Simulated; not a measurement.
# CrCl2, HSE06: a self-consistent calculation at fixed positions

Program: an electronic-structure code (development build), plane waves with its own PAW datasets. The cell is a known structure type with other elements put in, at an estimated volume. It was generated, and needn't be a real material.

## Input

Lengths are in Å, energies in eV and positions fractional. Keys for the starting density, mixing and convergence are left out.

```yaml
crystal:
  lattice:
    - [3.56254353, 0.0, 0.0]
    - [-1.78127176, 3.08525634, 0.0]
    - [0.0, -2.05683418, 5.93245759]
  atoms:
    - { symbol: Cr, position: [0.0, 0.0, 0.0], spin: 3.0 }
    - { symbol: Cl, position: [0.2551, 0.5102, 0.7653] }
    - { symbol: Cl, position: [0.7449, 0.4898, 0.2347] }
kpoints:
  mp_grid: { grid: [6, 6, 3], shift: [0, 0, 0] }
magnetization:
  spin_polarized: true
scf:
  occupations: { method: gaussian, width: 0.2182 }
hamiltonian:
  pseudopotentials: { kind: paw }
  xc: hse06
basis:
  ecutwfc: 420
```

## Result

- Free energy: -5540.9162 eV per cell, -1846.9721 eV per atom (its zero depends on the PAW datasets)
- Energy extrapolated to zero smearing: -5540.9162 eV per cell
- Valence electrons: 28
- k-points at the start of the run: 34
- Spin: collinear
- Total spin moment of the cell: about 4.0 μB

Electrons near each atom are the smooth valence density's integral over a sphere (radii in Å: Cr 1.40, Cl 1.28). The spheres may overlap, only waves up to 11 Å⁻¹ are summed, and the values aren't ionic charges. The spin moments are the program's own, from other spheres that don't overlap.

| Atom | Electrons | Spin moment, μB |
|---|---|---|
| Cr 1 | 13.03 | 3.51 |
| Cl 2 | 6.31 | 0.03 |
| Cl 3 | 6.31 | 0.03 |

Long-wave Fourier components of the smooth valence density, as the integral over the cell of the density times exp(-iG·r), in electrons:

| h k l | d, Å | Re | Im |
|---|---|---|---|
| 0 0 1 | 5.933 | 13.4 | 0.00 |
| 0 1 -1 | 3.040 | 9.20 | 0.00 |
| 1 0 0 | 3.040 | 9.16 | 0.00 |
| 1 -1 0 | 3.040 | 9.16 | 0.00 |
| 0 0 2 | 2.966 | 2.58 | 0.00 |
| 1 0 -1 | 2.915 | 2.45 | 0.00 |
| 0 1 0 | 2.915 | 2.45 | 0.00 |
| 1 -1 1 | 2.915 | 2.45 | 0.00 |
| 1 0 1 | 2.535 | 13.5 | 0.00 |
| 0 1 -2 | 2.535 | 13.7 | 0.00 |
| 1 -1 -1 | 2.535 | 13.5 | 0.00 |
| 1 0 -2 | 2.331 | 7.01 | 0.00 |
| 1 -1 2 | 2.331 | 7.01 | 0.00 |
| 0 1 1 | 2.331 | 6.96 | 0.00 |

This state isn't known to be the ground state.
